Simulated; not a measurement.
# K15F16, PBE: a self-consistent calculation at fixed positions

Program: an electronic-structure code (development build), plane waves with its own PAW datasets. The cell is a crystal's, with a point defect. It was generated, and needn't be a real material.

## Input

Lengths are in Å, energies in eV and positions fractional. Keys for the starting density, mixing and convergence are left out.

```yaml
crystal:
  lattice:
    - [-5.36725282, 5.36725282, 5.36725282]
    - [5.36725282, -5.36725282, 5.36725282]
    - [5.36725282, 5.36725282, -5.36725282]
  atoms:
    - { symbol: K, position: [0.0, 0.25, 0.75] }
    - { symbol: K, position: [0.0, 0.5, 0.5] }
    - { symbol: K, position: [0.0, 0.75, 0.25] }
    - { symbol: K, position: [0.25, 0.0, 0.75] }
    - { symbol: K, position: [0.25, 0.25, 0.5] }
    - { symbol: K, position: [0.25, 0.5, 0.25] }
    - { symbol: K, position: [0.25, 0.75, 0.0] }
    - { symbol: K, position: [0.5, 0.0, 0.5] }
    - { symbol: K, position: [0.5, 0.25, 0.25] }
    - { symbol: K, position: [0.5, 0.5, 0.0] }
    - { symbol: K, position: [0.5, 0.75, 0.75] }
    - { symbol: K, position: [0.75, 0.0, 0.25] }
    - { symbol: K, position: [0.75, 0.25, 0.0] }
    - { symbol: K, position: [0.75, 0.5, 0.75] }
    - { symbol: K, position: [0.75, 0.75, 0.5] }
    - { symbol: F, position: [0.5, 0.5, 0.5] }
    - { symbol: F, position: [0.5, 0.75, 0.25] }
    - { symbol: F, position: [0.5, 0.0, 0.0] }
    - { symbol: F, position: [0.5, 0.25, 0.75] }
    - { symbol: F, position: [0.75, 0.5, 0.25] }
    - { symbol: F, position: [0.746735689, 0.746735689, 0.0], spin: 0.0 }
    - { symbol: F, position: [0.746735689, 0.0, 0.746735689], spin: 0.0 }
    - { symbol: F, position: [0.75, 0.25, 0.5] }
    - { symbol: F, position: [0.0, 0.5, 0.0] }
    - { symbol: F, position: [0.0, 0.746735689, 0.746735689], spin: 2.33 }
    - { symbol: F, position: [0.0, 0.0, 0.5] }
    - { symbol: F, position: [0.0, 0.253264311, 0.253264311], spin: 2.33 }
    - { symbol: F, position: [0.25, 0.5, 0.75] }
    - { symbol: F, position: [0.25, 0.75, 0.5] }
    - { symbol: F, position: [0.253264311, 0.0, 0.253264311], spin: 0.0 }
    - { symbol: F, position: [0.253264311, 0.253264311, 0.0], spin: 0.0 }
kpoints:
  mp_grid: { grid: [3, 3, 3], shift: [0.0, 0.0, 0.0] }
magnetization:
  spin_polarized: true
scf:
  occupations: { method: fermi_dirac }
  lower_state_search: "off"
hamiltonian:
  pseudopotentials: { kind: paw }
  xc: pbe
basis:
  ecutwfc: 420
```

## Result

- Free energy: -36037.3582 eV per cell, -1162.4954 eV per atom (its zero depends on the PAW datasets)
- Valence electrons: 247
- Spin: collinear

Electrons near each atom are the smooth valence density's integral over a sphere (radii in Å: K 1.40, F 0.96). The spheres may overlap, only waves up to 11 Å⁻¹ are summed, and the values aren't ionic charges. The spin moments are the program's own, from other spheres that don't overlap.

| Atom | Electrons | Spin moment, μB |
|---|---|---|
| K 1 | 7.86 | 0.00 |
| K 2 | 7.87 | 0.00 |
| K 3 | 7.86 | 0.00 |
| K 4 | 7.86 | 0.00 |
| K 5 | 7.86 | 0.00 |
| K 6 | 7.86 | 0.00 |
| K 7 | 7.86 | 0.00 |
| K 8 | 7.87 | 0.00 |
| K 9 | 7.86 | 0.00 |
| K 10 | 7.87 | 0.00 |
| K 11 | 7.86 | 0.00 |
| K 12 | 7.86 | 0.00 |
| K 13 | 7.86 | 0.00 |
| K 14 | 7.86 | 0.00 |
| K 15 | 7.86 | 0.00 |
| F 16 | 6.68 | 0.00 |
| F 17 | 6.68 | 0.00 |
| F 18 | 6.68 | 0.00 |
| F 19 | 6.68 | 0.00 |
| F 20 | 6.68 | 0.00 |
| F 21 | 6.64 | -0.04 |
| F 22 | 6.64 | -0.04 |
| F 23 | 6.68 | 0.00 |
| F 24 | 6.68 | 0.00 |
| F 25 | 6.64 | -0.04 |
| F 26 | 6.68 | 0.00 |
| F 27 | 6.64 | -0.04 |
| F 28 | 6.68 | 0.00 |
| F 29 | 6.68 | 0.00 |
| F 30 | 6.64 | -0.04 |
| F 31 | 6.64 | -0.04 |

Long-wave Fourier components of the smooth valence density, as its integral over the cell times exp(-iG·r), in electrons:

| h k l | d, Å | Re | Im |
|---|---|---|---|
| 0 0 1 | 7.590 | -8.43 | 0.00 |
| 0 1 0 | 7.590 | -8.43 | 0.00 |
| 0 1 -1 | 7.590 | -8.43 | 0.00 |
| 1 0 0 | 7.590 | -8.43 | 0.00 |
| 1 0 -1 | 7.590 | -8.43 | 0.00 |
| 1 -1 0 | 7.590 | -8.43 | 0.00 |
| 1 1 -1 | 5.367 | -7.11 | 0.00 |
| 1 -1 1 | 5.367 | -7.11 | 0.00 |
| 1 -1 -1 | 5.367 | -7.12 | 0.00 |
| 0 1 1 | 4.382 | -6.98 | 0.00 |
| 0 1 -2 | 4.382 | -6.98 | 0.00 |
| 0 2 -1 | 4.382 | -6.98 | 0.00 |
| 1 0 1 | 4.382 | -6.98 | 0.00 |
| 1 0 -2 | 4.382 | -6.98 | 0.00 |

This state isn't known to be the ground state.
